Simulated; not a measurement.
# BaTiSi2O6, PBE: a self-consistent calculation at fixed positions

Program: an electronic-structure code (development build), plane waves with its own PAW datasets. The cell is a known structure type with other elements put in, then strained and with its atoms displaced. It was generated, and needn't be a real material.

## Input

Lengths are in Å, energies in eV and positions fractional. Keys for the starting density, mixing and convergence are left out.

```yaml
crystal:
  lattice:
    - [2.734777, 4.72511, -0.045664]
    - [-2.610722, 4.653486, 0.028575]
    - [-2.732833, 1.516551, 5.788441]
  atoms:
    - { symbol: Ba, position: [0.997464, 0.00054, 0.998573] }
    - { symbol: Ti, position: [0.497417, 0.002584, 0.496239] }
    - { symbol: Si, position: [0.763372, 0.474876, 0.295988] }
    - { symbol: Si, position: [0.235, 0.529954, 0.703369] }
    - { symbol: O, position: [0.084151, 0.277667, 0.287584] }
    - { symbol: O, position: [0.628472, 0.800218, 0.283094] }
    - { symbol: O, position: [0.581338, 0.33923, 0.292622] }
    - { symbol: O, position: [0.91727, 0.71693, 0.711894] }
    - { symbol: O, position: [0.365819, 0.217616, 0.70165] }
    - { symbol: O, position: [0.431618, 0.648573, 0.711731] }
kpoints:
  mp_grid: { grid: [4, 5, 3], shift: [0.5, 0.5, 0.0] }
magnetization:
  spin_polarized: false
scf:
  occupations: { method: gaussian, width: 0.1418 }
  lower_state_search: "off"
hamiltonian:
  pseudopotentials: { kind: paw }
  xc: pbe
basis:
  ecutwfc: 420
```

## Result

- Free energy: -13132.2508 eV per cell, -1313.2251 eV per atom (its zero depends on the PAW datasets)
- Energy extrapolated to zero smearing: -13132.1972 eV per cell
- Valence electrons: 66
- k-points at the start of the run: 30
- Spin: not polarised

Electrons near each atom are the smooth valence density's integral over a sphere (radii in Å: Ba 1.40, Ti 1.40, Si 1.40, O 0.95). The spheres may overlap, only waves up to 11 Å⁻¹ are summed, and the values aren't ionic charges.

| Atom | Electrons |
|---|---|
| Ba 1 | 7.31 |
| Ti 2 | 11.44 |
| Si 3 | 8.10 |
| Si 4 | 8.27 |
| O 5 | 5.89 |
| O 6 | 5.95 |
| O 7 | 5.91 |
| O 8 | 5.90 |
| O 9 | 5.96 |
| O 10 | 5.90 |

Long-wave Fourier components of the smooth valence density, as its integral over the cell times exp(-iG·r), in electrons:

| h k l | d, Å | Re | Im |
|---|---|---|---|
| 0 0 1 | 5.753 | -12.9 | -0.27 |
| 1 1 0 | 4.528 | -10.1 | 0.32 |
| 1 0 0 | 4.501 | -10.6 | 0.17 |
| 0 1 1 | 4.460 | -10.4 | -0.47 |
| 1 0 -1 | 4.170 | 5.65 | 0.16 |
| 1 1 1 | 4.114 | 4.64 | 0.20 |
| 0 1 0 | 4.015 | 5.22 | -0.54 |
| 1 1 -1 | 3.180 | 21.6 | -0.70 |
| 0 1 2 | 3.179 | 21.0 | 0.21 |
| 1 0 1 | 3.137 | 21.1 | 0.62 |
| 0 0 2 | 2.876 | -14.7 | -0.19 |
| 1 0 -2 | 2.816 | 5.27 | -0.47 |
| 1 1 2 | 2.775 | 4.94 | 0.63 |
| 2 1 0 | 2.729 | 2.29 | 0.34 |

This state isn't known to be the ground state.
